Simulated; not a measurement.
# Zn2AgPd, HSE06 with spin-orbit coupling: a self-consistent calculation at fixed positions

Program: an electronic-structure code (development build), plane waves with its own PAW datasets. The cell is a known structure type with other elements put in, then strained and with its atoms displaced. It was generated, and needn't be a real material.

## Input

Lengths are in Å, energies in eV and positions fractional. Keys for the starting density, mixing and convergence are left out.

```yaml
crystal:
  lattice:
    - [0.005777, 3.102438, 3.090027]
    - [3.022566, 0.022532, 3.073271]
    - [3.024357, 3.087474, 0.020741]
  atoms:
    - { symbol: Zn, position: [0.205706, 0.349896, 0.275557] }
    - { symbol: Zn, position: [0.629178, 0.771045, 0.786818] }
    - { symbol: Ag, position: [0.984366, 0.035997, 0.071635] }
    - { symbol: Pd, position: [0.517089, 0.579944, 0.429734] }
kpoints:
  mp_grid: { grid: [3, 3, 3], shift: [0, 0, 0] }
magnetization:
  noncollinear: true
  spin_orbit: true
scf:
  occupations: { method: fermi_dirac, width: 0.0288 }
hamiltonian:
  pseudopotentials: { kind: paw_fr }
  xc: hse06
basis:
  ecutwfc: 420
```

## Result

The hybrid ran on the mesh above. Its free energy and density were then corrected to a 5×5×5 mesh, by adding the change that a PBE run showed between the two meshes.

- Free energy: -21204.1913 eV per cell, -5301.0478 eV per atom (its zero depends on the PAW datasets)
- Valence electrons: 61
- k-points at the start of the run: 14
- Spin: spinor wavefunctions, with every site's spin moment under 0.01 μB

Electrons near each atom are the smooth valence density's integral over a sphere (radii in Å: Zn 1.40, Ag 1.40, Pd 1.40). The spheres may overlap, only waves up to 11 Å⁻¹ are summed, and the values aren't ionic charges.

| Atom | Electrons |
|---|---|
| Zn 1 | 11.57 |
| Zn 2 | 11.77 |
| Ag 3 | 18.42 |
| Pd 4 | 17.61 |

Long-wave Fourier components of the smooth valence density, as its integral over the cell times exp(-iG·r), in electrons:

| h k l | d, Å | Re | Im |
|---|---|---|---|
| 1 1 1 | 3.550 | 6.83 | -5.94 |
| 1 0 0 | 3.541 | -2.87 | 0.62 |
| 0 0 1 | 3.518 | 1.42 | -11.9 |
| 0 1 0 | 3.516 | -2.00 | 4.85 |
| 1 0 1 | 3.083 | 7.46 | -5.87 |
| 1 1 0 | 3.071 | 7.54 | -10.6 |
| 0 1 1 | 3.021 | 7.75 | 0.42 |
| 2 1 1 | 2.189 | 25.8 | -1.90 |
| 0 1 -1 | 2.163 | 26.7 | -7.03 |
| 1 1 2 | 2.160 | 24.7 | -8.79 |
| 1 -1 0 | 2.155 | 24.7 | 16.7 |
| 1 2 1 | 2.155 | 22.2 | -16.1 |
| 1 0 -1 | 2.152 | 24.7 | 9.03 |
| 2 1 2 | 1.863 | -9.16 | -9.11 |

This state isn't known to be the ground state.
